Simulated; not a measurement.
# Cs2F6HK, LDA: a self-consistent calculation at fixed positions

Program: an electronic-structure code (development build), plane waves with its own PAW datasets. The cell is a known structure type with other elements put in, at an estimated volume, with no exact symmetry. It was generated, and needn't be a real material.

## Input

Lengths are in Å, energies in eV and positions fractional. Keys for the starting density, mixing and convergence are left out.

```yaml
crystal:
  lattice:
    - [-0.00252383, 4.55428219, 4.52958304]
    - [4.48210037, -0.00587994, 4.53293915]
    - [4.45207146, 4.52760939, 0.02414897]
  atoms:
    - { symbol: Cs, position: [0.248155, 0.245069, 0.254227] }
    - { symbol: Cs, position: [0.754896, 0.749934, 0.747576] }
    - { symbol: F, position: [0.776893, 0.217676, 0.218692] }
    - { symbol: F, position: [0.219351, 0.779422, 0.216523] }
    - { symbol: F, position: [0.224703, 0.769013, 0.785154] }
    - { symbol: F, position: [0.769569, 0.224077, 0.78646] }
    - { symbol: F, position: [0.214549, 0.220496, 0.783151] }
    - { symbol: F, position: [0.771376, 0.779789, 0.221357] }
    - { symbol: H, position: [0.997354, 0.005317, 0.996483] }
    - { symbol: K, position: [0.496444, 0.502622, 0.503461] }
kpoints:
  mp_grid: { grid: [4, 4, 4], shift: [0.0, 0.5, 0.5] }
magnetization:
  spin_polarized: false
scf:
  occupations: { method: methfessel_paxton, width: 0.1311 }
  lower_state_search: "off"
hamiltonian:
  pseudopotentials: { kind: paw }
  xc: lda
basis:
  ecutwfc: 420
```

## Result

- Free energy: -17282.7377 eV per cell, -1728.2738 eV per atom (its zero depends on the PAW datasets)
- Energy extrapolated to zero smearing: -17282.7251 eV per cell
- Valence electrons: 70
- k-points at the start of the run: 32
- Spin: not polarised

Electrons near each atom are the smooth valence density's integral over a sphere (radii in Å: Cs 1.40, F 0.96, H 0.66, K 1.40). The spheres may overlap, only waves up to 11 Å⁻¹ are summed, and the values aren't ionic charges.

| Atom | Electrons |
|---|---|
| Cs 1 | 6.66 |
| Cs 2 | 6.66 |
| F 3 | 6.50 |
| F 4 | 6.50 |
| F 5 | 6.51 |
| F 6 | 6.51 |
| F 7 | 6.50 |
| F 8 | 6.50 |
| H 9 | 0.23 |
| K 10 | 7.93 |

Long-wave Fourier components of the smooth valence density, as its integral over the cell times exp(-iG·r), in electrons:

| h k l | d, Å | Re | Im |
|---|---|---|---|
| 0 1 0 | 5.223 | 0.52 | 0.16 |
| 1 0 0 | 5.218 | 0.32 | 0.01 |
| 1 1 1 | 5.214 | 0.91 | 0.30 |
| 0 0 1 | 5.177 | 1.40 | 0.08 |
| 1 0 1 | 4.544 | 10.2 | 0.05 |
| 1 1 0 | 4.519 | 10.1 | 0.22 |
| 0 1 1 | 4.468 | 10.2 | -1.16 |
| 2 1 1 | 3.212 | 2.70 | -1.09 |
| 1 -1 0 | 3.197 | 2.44 | 0.58 |
| 0 1 -1 | 3.197 | 2.83 | 0.63 |
| 1 2 1 | 3.187 | 2.66 | -1.03 |
| 1 1 2 | 3.174 | 3.05 | -0.23 |
| 1 0 -1 | 3.168 | 2.62 | 0.01 |
| 2 0 1 | 2.742 | -6.82 | -0.31 |

This state isn't known to be the ground state.
